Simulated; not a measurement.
# Ho2O2Cl2Ag, PBE +U: a self-consistent calculation at fixed positions

Program: an electronic-structure code (development build), plane waves with its own PAW datasets. The cell is a crystal's, with a point defect. It was generated, and needn't be a real material.

## Input

Lengths are in Å, energies in eV and positions fractional. Keys for the starting density, mixing and convergence are left out.

```yaml
crystal:
  lattice:
    - [4.104086, 0.046331, -0.017237]
    - [0.046331, 4.203304, -0.055073]
    - [-0.029232, -0.093397, 7.064509]
  atoms:
    - { symbol: Ho, position: [0.991482, 0.490197, 0.177527], spin: 4.0 }
    - { symbol: Ho, position: [0.510891, 0.048476, 0.83318], spin: -4.0 }
    - { symbol: O, position: [0.007312, 0.008052, 0.000638], spin: 0.0 }
    - { symbol: O, position: [0.464631, 0.499839, 0.046474], spin: 0.0 }
    - { symbol: Cl, position: [0.026022, 0.458343, 0.628889], spin: 0.0 }
    - { symbol: Cl, position: [0.506558, 0.990455, 0.397832], spin: 0.0 }
    - { symbol: Ag, position: [0.9573, 0.971205, 0.485466], spin: 0.0 }
kpoints:
  mp_grid: { grid: [5, 4, 3], shift: [0.5, 0.0, 0.5] }
magnetization:
  spin_polarized: true
scf:
  occupations: { method: cold, width: 0.1184 }
hamiltonian:
  pseudopotentials: { kind: paw }
  xc: pbe
  hubbard:
    projectors: all-electron-ortho-atomic
    sites: [{ species: Ho, l: f, u_eff: 5.52 }]
total_charge: 1
basis:
  ecutwfc: 420
```

## Result

- Free energy: -33540.7780 eV per cell, -4791.5397 eV per atom (its zero depends on the PAW datasets)
- Energy extrapolated to zero smearing: -33540.7780 eV per cell
- Valence electrons: 86
- k-points at the start of the run: 31
- Spin: collinear
- Total spin moment of the cell: about 0.0 μB

Electrons near each atom are the smooth valence density's integral over a sphere (radii in Å: Ho 1.40, O 0.95, Cl 1.28, Ag 1.40). The spheres may overlap, only waves up to 11 Å⁻¹ are summed, and the values aren't ionic charges. The spin moments are the program's own, from other spheres that don't overlap.

| Atom | Electrons | Spin moment, μB |
|---|---|---|
| Ho 1 | 18.69 | 3.92 |
| Ho 2 | 18.53 | -3.95 |
| O 3 | 5.59 | 0.00 |
| O 4 | 5.63 | 0.00 |
| Cl 5 | 6.35 | 0.00 |
| Cl 6 | 6.77 | 0.00 |
| Ag 7 | 18.89 | 0.00 |

Long-wave Fourier components of the smooth valence density, as its integral over the cell times exp(-iG·r), in electrons:

| h k l | d, Å | Re | Im |
|---|---|---|---|
| 0 0 1 | 7.062 | 2.60 | -3.16 |
| 0 1 0 | 4.201 | 14.3 | -4.36 |
| 1 0 0 | 4.103 | 14.6 | 3.92 |
| 0 1 -1 | 3.653 | -18.0 | -25.3 |
| 0 1 1 | 3.570 | -9.28 | 15.3 |
| 1 0 -1 | 3.560 | -13.9 | 16.4 |
| 1 0 1 | 3.536 | -12.9 | -24.0 |
| 0 0 2 | 3.531 | 7.53 | 0.64 |
| 1 1 0 | 2.969 | -12.3 | 8.97 |
| 1 -1 0 | 2.904 | -11.1 | 0.86 |
| 1 1 -1 | 2.761 | -4.67 | -1.21 |
| 0 1 -2 | 2.739 | 13.5 | -26.2 |
| 1 1 1 | 2.713 | -13.3 | -4.16 |
| 1 -1 1 | 2.697 | -8.34 | -4.35 |

This state isn't known to be the ground state. An open f shell has many self-consistent states, and a run often ends in a higher one.
